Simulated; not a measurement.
# Cd4Tm4, PBE: a self-consistent calculation at fixed positions

Program: an electronic-structure code (development build), plane waves with its own PAW datasets. The cell is strained, with displaced atoms. It was generated, and needn't be a real material.

## Input

Lengths are in Å, energies in eV and positions fractional. Keys for the starting density, mixing and convergence are left out.

```yaml
crystal:
  lattice:
    - [7.421274, -0.268241, -0.131472]
    - [-0.268241, 7.367079, 0.025965]
    - [-0.065736, 0.012982, 3.529701]
  atoms:
    - { symbol: Cd, position: [0.997346, 0.004882, 0.002175] }
    - { symbol: Cd, position: [0.994763, 0.483544, 0.011237] }
    - { symbol: Cd, position: [0.499096, 0.996127, 0.009808] }
    - { symbol: Cd, position: [0.499987, 0.506669, 0.011193] }
    - { symbol: Tm, position: [0.242418, 0.24498, 0.524079] }
    - { symbol: Tm, position: [0.260552, 0.753721, 0.505343] }
    - { symbol: Tm, position: [0.748467, 0.253614, 0.498009] }
    - { symbol: Tm, position: [0.752053, 0.745487, 0.493687] }
kpoints:
  mp_grid: { grid: [3, 3, 5], shift: [0.0, 0.5, 0.5] }
magnetization:
  spin_polarized: false
scf:
  occupations: { method: fermi_dirac, width: 0.0433 }
  lower_state_search: "off"
hamiltonian:
  pseudopotentials: { kind: paw }
  xc: pbe
basis:
  ecutwfc: 420
```

## Result

- Free energy: -84665.0604 eV per cell, -10583.1326 eV per atom (its zero depends on the PAW datasets)
- Energy extrapolated to zero smearing: -84664.8503 eV per cell
- Valence electrons: 172
- k-points at the start of the run: 23
- Spin: not polarised

Electrons near each atom are the smooth valence density's integral over a sphere (radii in Å: Cd 1.40, Tm 1.40). The spheres may overlap, only waves up to 11 Å⁻¹ are summed, and the values aren't ionic charges.

| Atom | Electrons |
|---|---|
| Cd 1 | 18.91 |
| Cd 2 | 18.90 |
| Cd 3 | 18.91 |
| Cd 4 | 18.91 |
| Tm 5 | 20.91 |
| Tm 6 | 20.90 |
| Tm 7 | 20.92 |
| Tm 8 | 20.90 |

Long-wave Fourier components of the smooth valence density, as its integral over the cell times exp(-iG·r), in electrons:

| h k l | d, Å | Re | Im |
|---|---|---|---|
| 1 0 0 | 7.403 | -0.34 | 0.89 |
| 0 1 0 | 7.353 | 0.18 | -1.26 |
| 1 -1 0 | 5.416 | 0.02 | 2.83 |
| 1 1 0 | 5.038 | 0.13 | -7.70 |
| 2 0 0 | 3.701 | -9.03 | 2.46 |
| 0 2 0 | 3.676 | -9.51 | 1.18 |
| 0 0 1 | 3.528 | -9.02 | -0.95 |
| 2 -1 0 | 3.406 | 4.53 | 0.60 |
| 1 -2 0 | 3.392 | 0.15 | -1.92 |
| 1 0 -1 | 3.230 | -3.63 | -0.37 |
| 2 1 0 | 3.214 | -4.32 | -1.18 |
| 1 2 0 | 3.202 | -0.18 | 2.95 |
| 0 1 1 | 3.187 | 2.37 | -0.08 |
| 0 1 -1 | 3.174 | -2.24 | -2.14 |

This state isn't known to be the ground state.
